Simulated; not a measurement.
# K2P, PBE: a self-consistent calculation at fixed positions

Program: an electronic-structure code (development build), plane waves with its own PAW datasets. The cell is a known structure type with other elements put in, at an estimated volume. It was generated, and needn't be a real material.

## Input

Lengths are in Å, energies in eV and positions fractional. Keys for the starting density, mixing and convergence are left out.

```yaml
crystal:
  lattice:
    - [0.0, 3.437118, 3.437118]
    - [3.437118, 0.0, 3.437118]
    - [3.437118, 3.437118, 0.0]
  atoms:
    - { symbol: K, position: [0.25, 0.25, 0.25] }
    - { symbol: K, position: [0.75, 0.75, 0.75] }
    - { symbol: P, position: [0.0, 0.0, 0.0] }
kpoints:
  mp_grid: { grid: [5, 5, 5], shift: [0.0, 0.0, 0.0] }
magnetization:
  spin_polarized: false
scf:
  occupations: { method: fermi_dirac }
  lower_state_search: "off"
hamiltonian:
  pseudopotentials: { kind: paw }
  xc: pbe
basis:
  ecutwfc: 420
```

## Result

- Free energy: -3830.5903 eV per cell, -1276.8634 eV per atom (its zero depends on the PAW datasets)
- Energy extrapolated to zero smearing: -3830.5084 eV per cell
- Valence electrons: 23
- k-points at the start of the run: 10
- Spin: not polarised

Electrons near each atom are the smooth valence density's integral over a sphere (radii in Å: K 1.40, P 1.39). The spheres may overlap, only waves up to 11 Å⁻¹ are summed, and the values aren't ionic charges.

| Atom | Electrons |
|---|---|
| K 1 | 7.97 |
| K 2 | 7.97 |
| P 3 | 4.39 |

Long-wave Fourier components of the smooth valence density, as its integral over the cell times exp(-iG·r), in electrons:

| h k l | d, Å | Re | Im |
|---|---|---|---|
| 0 0 1 | 3.969 | 3.04 | 0.00 |
| 0 1 0 | 3.969 | 3.04 | 0.00 |
| 1 0 0 | 3.969 | 3.04 | 0.00 |
| 1 1 1 | 3.969 | 3.04 | 0.00 |
| 0 1 1 | 3.437 | -8.91 | 0.00 |
| 1 0 1 | 3.437 | -8.91 | 0.00 |
| 1 1 0 | 3.437 | -8.91 | 0.00 |
| 0 1 -1 | 2.430 | 8.94 | 0.00 |
| 1 0 -1 | 2.430 | 8.94 | 0.00 |
| 1 1 2 | 2.430 | 8.94 | 0.00 |
| 1 -1 0 | 2.430 | 8.94 | 0.00 |
| 1 2 1 | 2.430 | 8.94 | 0.00 |
| 2 1 1 | 2.430 | 8.94 | 0.00 |
| 0 1 2 | 2.073 | 0.35 | 0.00 |

This state isn't known to be the ground state.
